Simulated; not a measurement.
# Te4Ga4W4, PBE: a self-consistent calculation at fixed positions

Program: an electronic-structure code (development build), plane waves with its own PAW datasets. The cell is a known structure type with other elements put in, then strained and with its atoms displaced. It was generated, and needn't be a real material.

## Input

Lengths are in Å, energies in eV and positions fractional. Keys for the starting density, mixing and convergence are left out.

```yaml
crystal:
  lattice:
    - [7.432733, 0.036443, -0.001471]
    - [0.022468, 4.666145, 0.024789]
    - [-0.001555, 0.042508, 7.902603]
  atoms:
    - { symbol: Te, position: [0.999414, 0.242792, 0.693358] }
    - { symbol: Te, position: [0.523792, 0.771463, 0.20437] }
    - { symbol: Te, position: [0.502605, 0.270194, 0.829036] }
    - { symbol: Te, position: [0.004037, 0.744457, 0.324452] }
    - { symbol: Ga, position: [0.157236, 0.283968, 0.073023] }
    - { symbol: Ga, position: [0.331662, 0.768526, 0.571163] }
    - { symbol: Ga, position: [0.694009, 0.250393, 0.417418] }
    - { symbol: Ga, position: [0.843311, 0.738604, 0.941298] }
    - { symbol: W, position: [0.317301, 0.273816, 0.410978] }
    - { symbol: W, position: [0.218166, 0.761747, 0.919874] }
    - { symbol: W, position: [0.803456, 0.226981, 0.101425] }
    - { symbol: W, position: [0.688791, 0.775787, 0.584648] }
kpoints:
  mp_grid: { grid: [3, 4, 3], shift: [0.5, 0.5, 0.0] }
magnetization:
  spin_polarized: false
scf:
  occupations: { method: gaussian, width: 0.0532 }
  lower_state_search: "off"
hamiltonian:
  pseudopotentials: { kind: paw }
  xc: pbe
basis:
  ecutwfc: 420
```

## Result

- Free energy: -84579.3002 eV per cell, -7048.2750 eV per atom (its zero depends on the PAW datasets)
- Energy extrapolated to zero smearing: -84579.2880 eV per cell
- Valence electrons: 172
- k-points at the start of the run: 18
- Spin: not polarised

Electrons near each atom are the smooth valence density's integral over a sphere (radii in Å: Te 1.40, Ga 1.40, W 1.40). The spheres may overlap, only waves up to 11 Å⁻¹ are summed, and the values aren't ionic charges.

| Atom | Electrons |
|---|---|
| Te 1 | 13.91 |
| Te 2 | 13.97 |
| Te 3 | 13.91 |
| Te 4 | 13.93 |
| Ga 5 | 12.15 |
| Ga 6 | 12.16 |
| Ga 7 | 12.21 |
| Ga 8 | 12.05 |
| W 9 | 12.08 |
| W 10 | 12.10 |
| W 11 | 12.23 |
| W 12 | 12.11 |

Long-wave Fourier components of the smooth valence density, as its integral over the cell times exp(-iG·r), in electrons:

| h k l | d, Å | Re | Im |
|---|---|---|---|
| 0 0 1 | 7.902 | -0.24 | -4.00 |
| 1 0 0 | 7.433 | 0.19 | 2.61 |
| 1 0 -1 | 5.415 | 7.67 | -0.35 |
| 1 0 1 | 5.413 | 16.2 | -0.94 |
| 0 1 0 | 4.666 | 0.80 | 0.14 |
| 0 1 1 | 4.037 | 1.84 | -2.17 |
| 0 1 -1 | 3.999 | -6.64 | -2.89 |
| 1 1 0 | 3.969 | -0.16 | 1.64 |
| 0 0 2 | 3.951 | 11.1 | 3.83 |
| 1 -1 0 | 3.934 | -2.96 | 5.73 |
| 2 0 0 | 3.716 | -5.13 | 0.63 |
| 1 1 1 | 3.559 | -0.93 | 5.30 |
| 1 -1 -1 | 3.535 | 1.74 | -3.60 |
| 1 1 -1 | 3.534 | -7.35 | -1.29 |

This state isn't known to be the ground state.
